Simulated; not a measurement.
# Pt3S4Cs2, PBE: a self-consistent calculation at fixed positions

Program: an electronic-structure code (development build), plane waves with its own PAW datasets. The cell matches entry 1537353 of the Crystallography Open Database, at 1.002 times its volume per atom.

## Input

Lengths are in Å, energies in eV and positions fractional. Keys for the starting density, mixing and convergence are left out.

```yaml
crystal:
  lattice:
    - [-5.434379, 0.0, 3.197577]
    - [5.434379, 0.0, 3.197577]
    - [0.0, 6.805484, 3.197577]
  atoms:
    - { symbol: Pt, position: [0.0, 0.0, 0.0] }
    - { symbol: S, position: [0.719, 0.049, 0.232] }
    - { symbol: S, position: [0.281, 0.951, 0.768] }
    - { symbol: S, position: [0.951, 0.281, 0.768] }
    - { symbol: S, position: [0.049, 0.719, 0.232] }
    - { symbol: Pt, position: [0.0, 0.5, 0.0] }
    - { symbol: Pt, position: [0.5, 0.0, 0.0] }
    - { symbol: Cs, position: [0.658, 0.658, 0.684] }
    - { symbol: Cs, position: [0.342, 0.342, 0.316] }
kpoints:
  mp_grid: { grid: [4, 4, 3], shift: [0.0, 0.0, 0.0] }
magnetization:
  spin_polarized: false
scf:
  occupations: { method: fermi_dirac }
  lower_state_search: "off"
hamiltonian:
  pseudopotentials: { kind: paw }
  xc: pbe
basis:
  ecutwfc: 420
```

## Result

- Free energy: -52525.3127 eV per cell, -5836.1459 eV per atom (its zero depends on the PAW datasets)
- Energy extrapolated to zero smearing: -52525.3115 eV per cell
- Valence electrons: 96
- k-points at the start of the run: 17
- Spin: not polarised

Electrons near each atom are the smooth valence density's integral over a sphere (radii in Å: Pt 1.40, S 1.32, Cs 1.40). The spheres may overlap, only waves up to 11 Å⁻¹ are summed, and the values aren't ionic charges.

| Atom | Electrons |
|---|---|
| Pt 1 | 17.12 |
| S 2 | 5.41 |
| S 3 | 5.41 |
| S 4 | 5.41 |
| S 5 | 5.41 |
| Pt 6 | 17.02 |
| Pt 7 | 17.02 |
| Cs 8 | 6.70 |
| Cs 9 | 6.70 |

Long-wave Fourier components of the smooth valence density, as its integral over the cell times exp(-iG·r), in electrons:

| h k l | d, Å | Re | Im |
|---|---|---|---|
| 0 0 1 | 6.806 | 45.3 | 0.00 |
| 1 -1 0 | 5.434 | -12.0 | 0.00 |
| 0 1 0 | 5.109 | 15.3 | 0.00 |
| 0 1 1 | 5.109 | 15.3 | 0.00 |
| 1 0 0 | 5.109 | 15.3 | 0.00 |
| 1 0 1 | 5.109 | 15.3 | 0.00 |
| 1 -1 1 | 4.247 | -18.5 | 0.00 |
| 1 -1 -1 | 4.247 | -18.5 | 0.00 |
| 0 1 2 | 3.503 | 16.1 | 0.00 |
| 0 1 -1 | 3.503 | 16.1 | 0.00 |
| 1 0 2 | 3.503 | 16.1 | 0.00 |
| 1 0 -1 | 3.503 | 16.1 | 0.00 |
| 0 0 2 | 3.403 | 18.9 | 0.00 |
| 1 1 1 | 3.198 | 6.62 | 0.00 |

This state isn't known to be the ground state.
